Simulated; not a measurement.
# LuAl8Fe4, PBE: a self-consistent calculation at fixed positions

Program: an electronic-structure code (development build), plane waves with its own PAW datasets. The cell matches entry 8104154 of the Crystallography Open Database, at 0.997 times its volume per atom.

## Input

Lengths are in Å, energies in eV and positions fractional. Keys for the starting density, mixing and convergence are left out.

```yaml
crystal:
  lattice:
    - [0.0, 0.0, 5.038859]
    - [4.358267, -4.358267, 2.51943]
    - [4.358267, 4.358267, -2.51943]
  atoms:
    - { symbol: Lu, position: [0.0, 0.0, 0.0] }
    - { symbol: Al, position: [0.5, 0.7807, 0.7807] }
    - { symbol: Al, position: [0.2807, 0.2193, 0.7807] }
    - { symbol: Al, position: [0.5, 0.2193, 0.2193] }
    - { symbol: Al, position: [0.7193, 0.7807, 0.2193] }
    - { symbol: Al, position: [0.0, 0.34049, 0.34049] }
    - { symbol: Al, position: [0.34049, 0.65951, 0.34049] }
    - { symbol: Al, position: [0.0, 0.65951, 0.65951] }
    - { symbol: Al, position: [0.65951, 0.34049, 0.65951] }
    - { symbol: Fe, position: [0.5, 0.0, 0.5] }
    - { symbol: Fe, position: [0.5, 0.5, 0.0] }
    - { symbol: Fe, position: [0.0, 0.0, 0.5] }
    - { symbol: Fe, position: [0.0, 0.5, 0.0] }
kpoints:
  mp_grid: { grid: [4, 3, 3], shift: [0.0, 0.0, 0.0] }
magnetization:
  spin_polarized: false
scf:
  occupations: { method: gaussian, width: 0.2793 }
  lower_state_search: "off"
hamiltonian:
  pseudopotentials: { kind: paw }
  xc: pbe
basis:
  ecutwfc: 420
```

## Result

- Free energy: -36959.3193 eV per cell, -2843.0246 eV per atom (its zero depends on the PAW datasets)
- Energy extrapolated to zero smearing: -36959.0383 eV per cell
- Valence electrons: 113
- k-points at the start of the run: 14
- Spin: not polarised

Electrons near each atom are the smooth valence density's integral over a sphere (radii in Å: Lu 1.40, Al 1.40, Fe 1.40). The spheres may overlap, only waves up to 11 Å⁻¹ are summed, and the values aren't ionic charges.

| Atom | Electrons |
|---|---|
| Lu 1 | 22.93 |
| Al 2 | 2.45 |
| Al 3 | 2.45 |
| Al 4 | 2.45 |
| Al 5 | 2.45 |
| Al 6 | 2.27 |
| Al 7 | 2.27 |
| Al 8 | 2.27 |
| Al 9 | 2.27 |
| Fe 10 | 15.99 |
| Fe 11 | 15.99 |
| Fe 12 | 15.99 |
| Fe 13 | 15.99 |

Long-wave Fourier components of the smooth valence density, as its integral over the cell times exp(-iG·r), in electrons:

| h k l | d, Å | Re | Im |
|---|---|---|---|
| 0 0 1 | 6.163 | 19.6 | 0.00 |
| 0 1 0 | 6.163 | 19.6 | 0.00 |
| 1 0 0 | 4.362 | 18.4 | 0.00 |
| 1 0 -1 | 4.362 | 18.4 | 0.00 |
| 1 1 0 | 4.362 | 18.4 | 0.00 |
| 1 1 -1 | 4.362 | 18.4 | 0.00 |
| 0 1 1 | 4.358 | -32.0 | 0.00 |
| 0 1 -1 | 4.358 | -32.0 | 0.00 |
| 1 0 1 | 3.083 | 17.2 | 0.00 |
| 1 0 -2 | 3.083 | 17.2 | 0.00 |
| 1 1 1 | 3.083 | 17.2 | 0.00 |
| 1 2 0 | 3.083 | 17.2 | 0.00 |
| 1 -1 0 | 3.083 | 17.2 | 0.00 |
| 1 -1 -1 | 3.083 | 17.2 | 0.00 |

This state isn't known to be the ground state.
